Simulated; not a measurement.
# AgAsSe2, r2SCAN: a self-consistent calculation at fixed positions

Program: an electronic-structure code (development build), plane waves with its own PAW datasets. The cell is strained, with displaced atoms. It was generated, and needn't be a real material.

## Input

Lengths are in Å, energies in eV and positions fractional. Keys for the starting density, mixing and convergence are left out.

```yaml
crystal:
  lattice:
    - [3.989529, -0.044483, -0.024233]
    - [-2.033288, 3.494219, -0.025837]
    - [-2.049646, 1.103535, 6.948117]
  atoms:
    - { symbol: Ag, position: [0.59674, 0.495882, 0.504067] }
    - { symbol: As, position: [0.025469, 0.062632, 0.024731] }
    - { symbol: Se, position: [0.268696, 0.78267, 0.748772] }
    - { symbol: Se, position: [0.896854, 0.283259, 0.276055] }
kpoints:
  mp_grid: { grid: [5, 5, 3], shift: [0.0, 0.5, 0.5] }
magnetization:
  spin_polarized: false
scf:
  occupations: { method: fermi_dirac, width: 0.0927 }
  lower_state_search: "off"
hamiltonian:
  pseudopotentials: { kind: paw }
  xc: r2scan
basis:
  ecutwfc: 500
```

## Result

- Free energy: -23424.4237 eV per cell, -5856.1059 eV per atom (its zero depends on the PAW datasets)
- Energy extrapolated to zero smearing: -23424.4153 eV per cell
- Valence electrons: 66
- k-points at the start of the run: 38
- Spin: not polarised

Electrons near each atom are the smooth valence density's integral over a sphere (radii in Å: Ag 1.40, As 1.40, Se 1.40). The spheres may overlap, only waves up to 11 Å⁻¹ are summed, and the values aren't ionic charges.

| Atom | Electrons |
|---|---|
| Ag 1 | 17.96 |
| As 2 | 13.53 |
| Se 3 | 14.83 |
| Se 4 | 14.95 |

Long-wave Fourier components of the smooth valence density, as the integral over the cell of the density times exp(-iG·r), in electrons:

| h k l | d, Å | Re | Im |
|---|---|---|---|
| 0 0 1 | 6.947 | -6.45 | -1.43 |
| 0 0 2 | 3.474 | 1.02 | -0.36 |
| 1 -1 -1 | 3.444 | -8.48 | 13.6 |
| 0 1 0 | 3.436 | -3.89 | -4.43 |
| 1 0 0 | 3.368 | 7.19 | 1.51 |
| 1 -1 0 | 3.312 | 0.92 | 0.99 |
| 1 0 -1 | 3.275 | 1.99 | 1.88 |
| 0 1 1 | 3.271 | 0.41 | 0.97 |
| 0 1 -1 | 2.918 | 42.9 | -4.38 |
| 1 -1 -2 | 2.901 | 39.0 | -5.06 |
| 1 0 1 | 2.834 | 34.1 | -20.5 |
| 1 -1 1 | 2.677 | 8.64 | 4.22 |
| 1 0 -2 | 2.675 | -5.07 | 9.11 |
| 0 1 2 | 2.639 | -1.31 | -6.76 |

This state isn't known to be the ground state.
